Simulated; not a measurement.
# Rh3Ce, a composed functional: a self-consistent calculation at fixed positions

Program: an electronic-structure code (development build), plane waves with its own PAW datasets. The cell matches entry 1524497 of the Crystallography Open Database, at 1.027 times its volume per atom.

## Input

Lengths are in Å, energies in eV and positions fractional. Keys for the starting density, mixing and convergence are left out.

```yaml
crystal:
  lattice:
    - [4.058221, 0.0, 0.0]
    - [0.0, 4.058221, 0.0]
    - [0.0, 0.0, 4.058221]
  atoms:
    - { symbol: Rh, position: [0.0, 0.5, 0.5] }
    - { symbol: Rh, position: [0.5, 0.0, 0.5] }
    - { symbol: Rh, position: [0.5, 0.5, 0.0] }
    - { symbol: Ce, position: [0.0, 0.0, 0.0] }
kpoints:
  mp_grid: { grid: [3, 3, 3], shift: [0, 0, 0] }
magnetization:
  spin_polarized: false
scf:
  occupations: { method: fermi_dirac }
hamiltonian:
  pseudopotentials: { kind: paw }
  xc:
    exchange: pbe
    correlation: pbe
    exx: { coeff: 0.19, omega: 0.164 }
basis:
  ecutwfc: 420
```

## Result

The hybrid ran on the mesh above. Its free energy and density were then corrected to a 5×5×5 mesh, by adding the change that a PBE run showed between the two meshes.

- Free energy: -25793.4371 eV per cell, -6448.3593 eV per atom (its zero depends on the PAW datasets)
- Valence electrons: 63
- k-points at the start of the run: 4
- Spin: not polarised

Electrons near each atom are the smooth valence density's integral over a sphere (radii in Å: Rh 1.40, Ce 1.40). The spheres may overlap, only waves up to 11 Å⁻¹ are summed, and the values aren't ionic charges.

| Atom | Electrons |
|---|---|
| Rh 1 | 16.33 |
| Rh 2 | 16.33 |
| Rh 3 | 16.33 |
| Ce 4 | 9.54 |

Long-wave Fourier components of the smooth valence density, as its integral over the cell times exp(-iG·r), in electrons:

| h k l | d, Å | Re | Im |
|---|---|---|---|
| 0 0 1 | 4.058 | -6.27 | 0.00 |
| 0 1 0 | 4.058 | -6.27 | 0.00 |
| 1 0 0 | 4.058 | -6.27 | 0.00 |
| 0 1 1 | 2.870 | -6.20 | 0.00 |
| 0 1 -1 | 2.870 | -6.20 | 0.00 |
| 1 0 1 | 2.870 | -6.20 | 0.00 |
| 1 0 -1 | 2.870 | -6.20 | 0.00 |
| 1 1 0 | 2.870 | -6.20 | 0.00 |
| 1 -1 0 | 2.870 | -6.20 | 0.00 |
| 1 1 1 | 2.343 | 27.4 | 0.00 |
| 1 1 -1 | 2.343 | 27.4 | 0.00 |
| 1 -1 1 | 2.343 | 27.4 | 0.00 |
| 1 -1 -1 | 2.343 | 27.4 | 0.00 |
| 0 0 2 | 2.029 | 21.9 | 0.00 |

This state isn't known to be the ground state.
